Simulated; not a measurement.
# Be2O2, PBE: a self-consistent calculation at fixed positions

Program: an electronic-structure code (development build), plane waves with its own PAW datasets. The cell is strained, with displaced atoms. It was generated, and needn't be a real material.

## Input

Lengths are in Å, energies in eV and positions fractional. Keys for the starting density, mixing and convergence are left out.

```yaml
crystal:
  lattice:
    - [2.675738, -0.005193, 0.012848]
    - [-1.342366, 2.352934, -0.008715]
    - [0.020843, -0.004293, 4.34637]
  atoms:
    - { symbol: Be, position: [0.320467, 0.717749, 0.00068] }
    - { symbol: Be, position: [0.687368, 0.320154, 0.52077] }
    - { symbol: O, position: [0.261305, 0.613163, 0.380575] }
    - { symbol: O, position: [0.655416, 0.308372, 0.866045] }
kpoints:
  mp_grid: { grid: [8, 8, 4], shift: [0.0, 0.0, 0.0] }
magnetization:
  spin_polarized: false
scf:
  occupations: { method: fermi_dirac }
  lower_state_search: "off"
hamiltonian:
  pseudopotentials: { kind: paw }
  xc: pbe
basis:
  ecutwfc: 420
```

## Result

- Free energy: -1325.7223 eV per cell, -331.4306 eV per atom (its zero depends on the PAW datasets)
- Energy extrapolated to zero smearing: -1325.7223 eV per cell
- Valence electrons: 16
- k-points at the start of the run: 132
- Spin: not polarised

Electrons near each atom are the smooth valence density's integral over a sphere (radii in Å: Be 1.31, O 0.95). The spheres may overlap, only waves up to 11 Å⁻¹ are summed, and the values aren't ionic charges.

| Atom | Electrons |
|---|---|
| Be 1 | 4.38 |
| Be 2 | 5.10 |
| O 3 | 5.94 |
| O 4 | 5.99 |

Long-wave Fourier components of the smooth valence density, as the integral over the cell of the density times exp(-iG·r), in electrons:

| h k l | d, Å | Re | Im |
|---|---|---|---|
| 0 0 1 | 4.346 | -0.38 | 0.46 |
| 0 1 0 | 2.350 | -4.37 | -1.09 |
| 1 -1 0 | 2.329 | -4.77 | -0.12 |
| 1 0 0 | 2.321 | -2.52 | -0.61 |
| 0 0 2 | 2.173 | 0.18 | 6.85 |
| 0 1 -1 | 2.069 | -2.65 | -4.14 |
| 0 1 1 | 2.066 | 4.80 | -2.51 |
| 1 -1 1 | 2.061 | 3.92 | -3.56 |
| 1 0 1 | 2.054 | -5.27 | 2.66 |
| 1 -1 -1 | 2.045 | -3.56 | -3.35 |
| 1 0 -1 | 2.041 | 3.10 | 5.07 |
| 0 1 -2 | 1.597 | -0.61 | 2.61 |
| 1 -1 2 | 1.596 | 0.07 | -2.12 |
| 0 1 2 | 1.594 | 0.55 | -1.96 |

This state isn't known to be the ground state.
